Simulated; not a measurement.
# Re2Ga8Cu2, r2SCAN with spin-orbit coupling: a self-consistent calculation at fixed positions

Program: an electronic-structure code (development build), plane waves with its own PAW datasets. The cell is a known structure type with other elements put in, at an estimated volume. It was generated, and needn't be a real material.

## Input

Lengths are in Å, energies in eV and positions fractional. Keys for the starting density, mixing and convergence are left out.

```yaml
crystal:
  lattice:
    - [3.97815, 0.0, 0.0]
    - [1.989075, -7.526908, 0.0]
    - [0.0, 0.0, -6.226384]
  atoms:
    - { symbol: Re, position: [0.88343, 0.23314, 0.75] }
    - { symbol: Re, position: [0.11657, 0.76686, 0.25] }
    - { symbol: Ga, position: [0.31164, 0.37672, 0.05124] }
    - { symbol: Ga, position: [0.68836, 0.62328, 0.55124] }
    - { symbol: Ga, position: [0.68836, 0.62328, 0.94876] }
    - { symbol: Ga, position: [0.31164, 0.37672, 0.44876] }
    - { symbol: Ga, position: [0.07626, 0.84748, 0.75] }
    - { symbol: Ga, position: [0.92374, 0.15252, 0.25] }
    - { symbol: Cu, position: [0.22416, 0.55168, 0.75] }
    - { symbol: Cu, position: [0.77584, 0.44832, 0.25] }
    - { symbol: Ga, position: [0.5, 0.0, 0.0] }
    - { symbol: Ga, position: [0.5, 0.0, 0.5] }
kpoints:
  mp_grid: { grid: [5, 3, 3], shift: [0.5, 0.5, 0.5] }
magnetization:
  noncollinear: true
  spin_orbit: true
scf:
  occupations: { method: fermi_dirac }
hamiltonian:
  pseudopotentials: { kind: paw_fr }
  xc: r2scan
basis:
  ecutwfc: 500
```

## Result

- Free energy: -65267.0308 eV per cell, -5438.9192 eV per atom (its zero depends on the PAW datasets)
- Energy extrapolated to zero smearing: -65266.9046 eV per cell
- Valence electrons: 172
- k-points at the start of the run: 16
- Spin: spinor wavefunctions, with every site's spin moment under 0.01 μB

Electrons near each atom are the smooth valence density's integral over a sphere (radii in Å: Re 1.40, Ga 1.40, Cu 1.40). The spheres may overlap, only waves up to 11 Å⁻¹ are summed, and the values aren't ionic charges.

| Atom | Electrons |
|---|---|
| Re 1 | 13.25 |
| Re 2 | 13.25 |
| Ga 3 | 12.32 |
| Ga 4 | 12.32 |
| Ga 5 | 12.32 |
| Ga 6 | 12.32 |
| Ga 7 | 12.08 |
| Ga 8 | 12.08 |
| Cu 9 | 19.24 |
| Cu 10 | 19.24 |
| Ga 11 | 11.91 |
| Ga 12 | 11.91 |

Long-wave Fourier components of the smooth valence density, as its integral over the cell times exp(-iG·r), in electrons:

| h k l | d, Å | Re | Im |
|---|---|---|---|
| 0 1 0 | 7.527 | -27.9 | 0.00 |
| 0 1 1 | 4.798 | -15.3 | 0.00 |
| 0 1 -1 | 4.798 | 15.3 | 0.00 |
| 1 0 0 | 3.846 | 2.72 | 0.00 |
| 1 1 0 | 3.846 | 2.73 | 0.00 |
| 0 2 0 | 3.764 | 19.8 | 0.00 |
| 1 0 1 | 3.272 | 15.5 | 0.00 |
| 1 0 -1 | 3.272 | -15.5 | 0.00 |
| 1 1 1 | 3.272 | -15.5 | 0.00 |
| 1 1 -1 | 3.272 | 15.5 | 0.00 |
| 0 2 1 | 3.221 | 16.2 | 0.00 |
| 0 2 -1 | 3.221 | -16.2 | 0.00 |
| 1 2 0 | 3.117 | -5.87 | 0.00 |
| 1 -1 0 | 3.117 | -5.88 | 0.00 |

A later search on this cell and these settings reached a state 14 meV per atom lower, so the state above isn't the ground state.
